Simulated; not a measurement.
# Ta2Si2Mg2, a composed functional: a self-consistent calculation at fixed positions

Program: an electronic-structure code (development build), plane waves with its own PAW datasets. The cell is a known structure type with other elements put in, then strained and with its atoms displaced. It was generated, and needn't be a real material.

## Input

Lengths are in Å, energies in eV and positions fractional. Keys for the starting density, mixing and convergence are left out.

```yaml
crystal:
  lattice:
    - [3.919782, 0.035898, 0.057281]
    - [0.035898, 3.986007, -0.028856]
    - [0.094535, -0.047624, 6.472588]
  atoms:
    - { symbol: Ta, position: [0.758916, 0.235774, 0.494457] }
    - { symbol: Ta, position: [0.225678, 0.747135, 0.503227] }
    - { symbol: Si, position: [0.24027, 0.275007, 0.746619] }
    - { symbol: Si, position: [0.758121, 0.772412, 0.256393] }
    - { symbol: Mg, position: [0.249264, 0.23443, 0.169251] }
    - { symbol: Mg, position: [0.75823, 0.755341, 0.848672] }
kpoints:
  mp_grid: { grid: [5, 5, 3], shift: [0.5, 0.5, 0.5] }
magnetization:
  spin_polarized: false
scf:
  occupations: { method: fermi_dirac }
  lower_state_search: "off"
hamiltonian:
  pseudopotentials: { kind: paw }
  xc: { exchange: r2scan, correlation: pbe }
basis:
  ecutwfc: 500
```

## Result

- Free energy: -25016.0445 eV per cell, -4169.3407 eV per atom (its zero depends on the PAW datasets)
- Energy extrapolated to zero smearing: -25016.0041 eV per cell
- Valence electrons: 54
- k-points at the start of the run: 38
- Spin: not polarised

Electrons near each atom are the smooth valence density's integral over a sphere (radii in Å: Ta 1.40, Si 1.40, Mg 1.40). The spheres may overlap, only waves up to 11 Å⁻¹ are summed, and the values aren't ionic charges.

| Atom | Electrons |
|---|---|
| Ta 1 | 11.65 |
| Ta 2 | 11.64 |
| Si 3 | 3.83 |
| Si 4 | 3.93 |
| Mg 5 | 9.12 |
| Mg 6 | 9.06 |

Long-wave Fourier components of the smooth valence density, as its integral over the cell times exp(-iG·r), in electrons:

| h k l | d, Å | Re | Im |
|---|---|---|---|
| 0 0 1 | 6.470 | -12.7 | -0.71 |
| 0 1 0 | 3.985 | 1.64 | 0.07 |
| 1 0 0 | 3.918 | 2.52 | 0.08 |
| 0 1 -1 | 3.416 | 9.91 | 1.61 |
| 1 0 1 | 3.396 | -10.5 | 0.92 |
| 0 1 1 | 3.371 | -10.1 | -0.26 |
| 1 0 -1 | 3.309 | 7.87 | 0.29 |
| 0 0 2 | 3.235 | 5.35 | 0.98 |
| 1 1 0 | 2.820 | -3.54 | 1.46 |
| 1 -1 0 | 2.768 | 3.66 | -0.39 |
| 1 1 1 | 2.595 | -18.8 | -0.84 |
| 1 1 -1 | 2.575 | -16.6 | -1.43 |
| 1 -1 1 | 2.574 | 17.1 | -0.76 |
| 1 0 2 | 2.531 | -11.4 | 1.67 |

This state isn't known to be the ground state.
